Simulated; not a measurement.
# Li4Mn2Si2O8, RPBE: a self-consistent calculation at fixed positions

Program: an electronic-structure code (development build), plane waves with its own PAW datasets. The cell is a slab in vacuum. It was generated, and needn't be a real material.

## Input

Lengths are in Å, energies in eV and positions fractional. Keys for the starting density, mixing and convergence are left out.

```yaml
crystal:
  lattice:
    - [6.266739, 0.0, 0.0]
    - [-0.096134, 5.296125, 0.0]
    - [0.0, 0.0, 17.681048]
  atoms:
    - { symbol: Li, position: [0.730347, 0.811235, 0.188174] }
    - { symbol: Li, position: [0.734337, 0.166814, 0.051789] }
    - { symbol: Li, position: [0.223805, 0.828121, 0.194437] }
    - { symbol: Li, position: [0.256374, 0.163286, 0.053335] }
    - { symbol: Mn, position: [0.493377, 0.319457, 0.195424] }
    - { symbol: Mn, position: [0.994324, 0.684082, 0.052801] }
    - { symbol: Si, position: [0.987738, 0.319332, 0.194081] }
    - { symbol: Si, position: [0.484002, 0.695373, 0.044108] }
    - { symbol: O, position: [0.505122, 0.677573, 0.231395] }
    - { symbol: O, position: [0.020355, 0.288565, 0.097421] }
    - { symbol: O, position: [0.499336, 0.408044, 0.072859] }
    - { symbol: O, position: [0.969708, 0.62781, 0.216203] }
    - { symbol: O, position: [0.764983, 0.16346, 0.222498] }
    - { symbol: O, position: [0.708156, 0.798612, 0.074014] }
    - { symbol: O, position: [0.177799, 0.160299, 0.223149] }
    - { symbol: O, position: [0.278854, 0.802274, 0.072836] }
kpoints:
  mp_grid: { grid: [3, 4, 1], shift: [0.0, 0.0, 0.0] }
magnetization:
  spin_polarized: false
scf:
  occupations: { method: fermi_dirac }
  lower_state_search: "off"
hamiltonian:
  pseudopotentials: { kind: paw }
  xc: rpbe
basis:
  ecutwfc: 420
```

## Result

- Free energy: -14462.6008 eV per cell, -903.9125 eV per atom (its zero depends on the PAW datasets)
- Energy extrapolated to zero smearing: -14462.2289 eV per cell
- Valence electrons: 98
- k-points at the start of the run: 7
- Spin: not polarised

Electrons near each atom are the smooth valence density's integral over a sphere (radii in Å: Li 1.40, Mn 1.40, Si 1.40, O 0.95). The spheres may overlap, only waves up to 11 Å⁻¹ are summed, and the values aren't ionic charges.

| Atom | Electrons |
|---|---|
| Li 1 | 4.22 |
| Li 2 | 3.10 |
| Li 3 | 3.54 |
| Li 4 | 3.58 |
| Mn 5 | 14.27 |
| Mn 6 | 14.44 |
| Si 7 | 6.77 |
| Si 8 | 7.06 |
| O 9 | 5.50 |
| O 10 | 5.75 |
| O 11 | 5.82 |
| O 12 | 5.74 |
| O 13 | 5.74 |
| O 14 | 5.87 |
| O 15 | 5.83 |
| O 16 | 5.95 |

Long-wave Fourier components of the smooth valence density, as its integral over the cell times exp(-iG·r), in electrons:

| h k l | d, Å | Re | Im |
|---|---|---|---|
| 0 0 1 | 17.681 | 56.3 | -65.7 |
| 0 0 2 | 8.841 | -8.86 | -55.7 |
| 1 0 0 | 6.266 | 0.24 | 0.82 |
| 1 0 1 | 5.906 | 5.50 | 3.60 |
| 1 0 -1 | 5.906 | 3.38 | -4.03 |
| 0 0 3 | 5.894 | -15.5 | -9.28 |
| 0 1 0 | 5.296 | -11.3 | 2.49 |
| 1 0 2 | 5.112 | 10.4 | -2.30 |
| 1 0 -2 | 5.112 | 10.3 | -0.63 |
| 0 1 1 | 5.073 | -13.1 | 15.6 |
| 0 1 -1 | 5.073 | -1.42 | 1.49 |
| 0 1 2 | 4.543 | 0.21 | 24.6 |
| 0 1 -2 | 4.543 | -0.82 | 10.5 |
| 0 0 4 | 4.420 | 16.2 | -5.46 |

This state isn't known to be the ground state.
